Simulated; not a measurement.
# Hg2La2Cs2Se6, LDA: a self-consistent calculation at fixed positions

Program: an electronic-structure code (development build), plane waves with its own PAW datasets. The cell is strained, with displaced atoms. It was generated, and needn't be a real material.

## Input

Lengths are in Å, energies in eV and positions fractional. Keys for the starting density, mixing and convergence are left out.

```yaml
crystal:
  lattice:
    - [4.557069, -0.160304, 0.061479]
    - [2.565026, -7.764154, 0.1069]
    - [-0.159352, 0.110457, -10.922882]
  atoms:
    - { symbol: Hg, position: [0.456871, 0.081881, 0.748471] }
    - { symbol: Hg, position: [0.555169, 0.927849, 0.255091] }
    - { symbol: La, position: [0.996948, 0.987414, 0.005007] }
    - { symbol: La, position: [0.015588, 0.018751, 0.498804] }
    - { symbol: Cs, position: [0.745964, 0.519098, 0.739947] }
    - { symbol: Cs, position: [0.249774, 0.486692, 0.244292] }
    - { symbol: Se, position: [0.400651, 0.238366, 0.942106] }
    - { symbol: Se, position: [0.633718, 0.736791, 0.436208] }
    - { symbol: Se, position: [0.62936, 0.753603, 0.05342] }
    - { symbol: Se, position: [0.369565, 0.258192, 0.541004] }
    - { symbol: Se, position: [0.048507, 0.858693, 0.74773] }
    - { symbol: Se, position: [0.946999, 0.122229, 0.246471] }
kpoints:
  mp_grid: { grid: [4, 3, 2], shift: [0.5, 0.0, 0.0] }
magnetization:
  spin_polarized: false
scf:
  occupations: { method: fermi_dirac, width: 0.0143 }
  lower_state_search: "off"
hamiltonian:
  pseudopotentials: { kind: paw }
  xc: lda
basis:
  ecutwfc: 420
```

## Result

- Free energy: -82521.3034 eV per cell, -6876.7753 eV per atom (its zero depends on the PAW datasets)
- Energy extrapolated to zero smearing: -82521.3034 eV per cell
- Valence electrons: 176
- k-points at the start of the run: 12
- Spin: not polarised

Electrons near each atom are the smooth valence density's integral over a sphere (radii in Å: Hg 1.40, La 1.40, Cs 1.40, Se 1.40). The spheres may overlap, only waves up to 11 Å⁻¹ are summed, and the values aren't ionic charges.

| Atom | Electrons |
|---|---|
| Hg 1 | 18.70 |
| Hg 2 | 18.73 |
| La 3 | 8.23 |
| La 4 | 8.18 |
| Cs 5 | 6.68 |
| Cs 6 | 6.68 |
| Se 7 | 15.12 |
| Se 8 | 15.03 |
| Se 9 | 15.08 |
| Se 10 | 15.03 |
| Se 11 | 15.04 |
| Se 12 | 15.12 |

Long-wave Fourier components of the smooth valence density, as its integral over the cell times exp(-iG·r), in electrons:

| h k l | d, Å | Re | Im |
|---|---|---|---|
| 0 0 1 | 10.918 | -1.03 | -2.07 |
| 0 1 0 | 7.668 | 55.7 | 0.20 |
| 0 1 -1 | 6.331 | -10.3 | 3.36 |
| 0 1 1 | 6.221 | 15.9 | 0.36 |
| 0 0 2 | 5.459 | -15.3 | 1.97 |
| 0 1 -2 | 4.487 | -23.3 | -3.19 |
| 1 1 0 | 4.447 | -32.8 | 4.27 |
| 0 1 2 | 4.409 | -22.5 | -1.79 |
| 1 0 0 | 4.276 | -29.6 | 3.01 |
| 1 1 -1 | 4.165 | 21.6 | 2.42 |
| 1 1 1 | 4.074 | -19.7 | 3.40 |
| 1 0 -1 | 4.009 | -20.6 | 2.62 |
| 1 0 1 | 3.955 | 18.7 | 2.05 |
| 0 2 0 | 3.834 | -15.3 | -4.04 |

This state isn't known to be the ground state.
